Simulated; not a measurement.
# Al4Ti2, PBE0: a self-consistent calculation at fixed positions

Program: an electronic-structure code (development build), plane waves with its own PAW datasets. The cell matches entry 1528043 of the Crystallography Open Database, at 0.967 times its volume per atom.

## Input

Lengths are in Å, energies in eV and positions fractional. Keys for the starting density, mixing and convergence are left out.

```yaml
crystal:
  lattice:
    - [5.97922006, 1.95729678, 0.0]
    - [5.97922006, -1.95729678, 0.0]
    - [0.0, 0.0, -3.98617966]
  atoms:
    - { symbol: Al, position: [0.0, 0.0, 0.0], spin: 0.0 }
    - { symbol: Al, position: [0.176, 0.176, 0.5], spin: 0.0 }
    - { symbol: Al, position: [0.824, 0.824, 0.5], spin: 0.0 }
    - { symbol: Ti, position: [0.351, 0.351, 0.0], spin: 1.0 }
    - { symbol: Ti, position: [0.649, 0.649, 0.0], spin: 1.0 }
    - { symbol: Al, position: [0.5, 0.5, 0.5], spin: 0.0 }
kpoints:
  mp_grid: { grid: [5, 5, 5], shift: [0, 0, 0] }
magnetization:
  spin_polarized: true
scf:
  occupations: { method: fermi_dirac }
hamiltonian:
  pseudopotentials: { kind: paw }
  xc: pbe0
basis:
  ecutwfc: 420
```

## Result

- Free energy: -7153.1989 eV per cell, -1192.1998 eV per atom (its zero depends on the PAW datasets)
- Energy extrapolated to zero smearing: -7153.1882 eV per cell
- Valence electrons: 36
- k-points at the start of the run: 27
- Spin: collinear
- Total spin moment of the cell: about 0.1 μB

Electrons near each atom are the smooth valence density's integral over a sphere (radii in Å: Al 1.40, Ti 1.40). The spheres may overlap, only waves up to 11 Å⁻¹ are summed, and the values aren't ionic charges. The spin moments are the program's own, from other spheres that don't overlap.

| Atom | Electrons | Spin moment, μB |
|---|---|---|
| Al 1 | 2.42 | 0.00 |
| Al 2 | 2.32 | 0.00 |
| Al 3 | 2.32 | 0.00 |
| Ti 4 | 10.97 | 0.05 |
| Ti 5 | 10.97 | 0.05 |
| Al 6 | 2.40 | 0.00 |

Long-wave Fourier components of the smooth valence density, as its integral over the cell times exp(-iG·r), in electrons:

| h k l | d, Å | Re | Im |
|---|---|---|---|
| 1 1 0 | 5.979 | -4.56 | 0.00 |
| 0 0 1 | 3.986 | 15.3 | 0.00 |
| 0 1 0 | 3.720 | -9.15 | 0.00 |
| 1 0 0 | 3.720 | -9.15 | 0.00 |
| 1 1 1 | 3.317 | -3.71 | 0.00 |
| 1 1 -1 | 3.317 | -3.71 | 0.00 |
| 2 2 0 | 2.990 | -11.1 | 0.00 |
| 1 2 0 | 2.793 | 12.0 | 0.00 |
| 2 1 0 | 2.793 | 12.0 | 0.00 |
| 0 1 1 | 2.720 | -7.50 | 0.00 |
| 0 1 -1 | 2.720 | -7.50 | 0.00 |
| 1 0 1 | 2.720 | -7.50 | 0.00 |
| 1 0 -1 | 2.720 | -7.50 | 0.00 |
| 2 2 1 | 2.392 | -9.50 | 0.00 |

This state isn't known to be the ground state.
